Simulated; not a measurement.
# Pr3NIn, r2SCAN: a self-consistent calculation at fixed positions

Program: an electronic-structure code (development build), plane waves with its own PAW datasets. The cell is a known structure type with other elements put in, then strained and with its atoms displaced. It was generated, and needn't be a real material.

## Input

Lengths are in Å, energies in eV and positions fractional. Keys for the starting density, mixing and convergence are left out.

```yaml
crystal:
  lattice:
    - [4.975996, -0.016196, -0.048141]
    - [-0.016196, 5.12599, -0.031237]
    - [-0.048141, -0.031237, 5.184106]
  atoms:
    - { symbol: Pr, position: [0.528472, 0.547149, 0.01363] }
    - { symbol: Pr, position: [0.976344, 0.483477, 0.515351] }
    - { symbol: Pr, position: [0.530624, 0.962427, 0.472309] }
    - { symbol: "N", position: [0.524692, 0.503813, 0.536718] }
    - { symbol: In, position: [0.972758, 0.957582, 0.980843] }
kpoints:
  mp_grid: { grid: [4, 4, 4], shift: [0.0, 0.5, 0.5] }
magnetization:
  spin_polarized: false
scf:
  occupations: { method: fermi_dirac }
  lower_state_search: standard
hamiltonian:
  pseudopotentials: { kind: paw }
  xc: r2scan
basis:
  ecutwfc: 500
```

## Result

- Free energy: -26843.0414 eV per cell, -5368.6083 eV per atom (its zero depends on the PAW datasets)
- Energy extrapolated to zero smearing: -26842.6501 eV per cell
- Valence electrons: 57
- k-points at the start of the run: 32
- Spin: not polarised

Electrons near each atom are the smooth valence density's integral over a sphere (radii in Å: Pr 1.40, N 1.02, In 1.40). The spheres may overlap, only waves up to 11 Å⁻¹ are summed, and the values aren't ionic charges.

| Atom | Electrons |
|---|---|
| Pr 1 | 10.46 |
| Pr 2 | 10.50 |
| Pr 3 | 10.47 |
| N 4 | 4.84 |
| In 5 | 11.52 |

Long-wave Fourier components of the smooth valence density, as its integral over the cell times exp(-iG·r), in electrons:

| h k l | d, Å | Re | Im |
|---|---|---|---|
| 0 0 1 | 5.183 | -3.02 | 0.77 |
| 0 1 0 | 5.126 | -3.37 | 6.95 |
| 1 0 0 | 4.975 | -2.99 | 7.31 |
| 0 1 -1 | 3.667 | 5.63 | 4.53 |
| 1 0 -1 | 3.624 | 5.51 | -2.86 |
| 0 1 1 | 3.623 | 6.12 | 2.17 |
| 1 -1 0 | 3.582 | 6.31 | 2.01 |
| 1 1 0 | 3.558 | 4.29 | -2.22 |
| 1 0 1 | 3.556 | 5.37 | 2.31 |
| 1 1 -1 | 2.964 | 19.2 | 1.30 |
| 1 -1 -1 | 2.954 | 19.0 | -3.13 |
| 1 -1 1 | 2.940 | 20.2 | -0.05 |
| 1 1 1 | 2.904 | 17.9 | 4.42 |
| 0 0 2 | 2.592 | 21.9 | 0.12 |

This state isn't known to be the ground state.
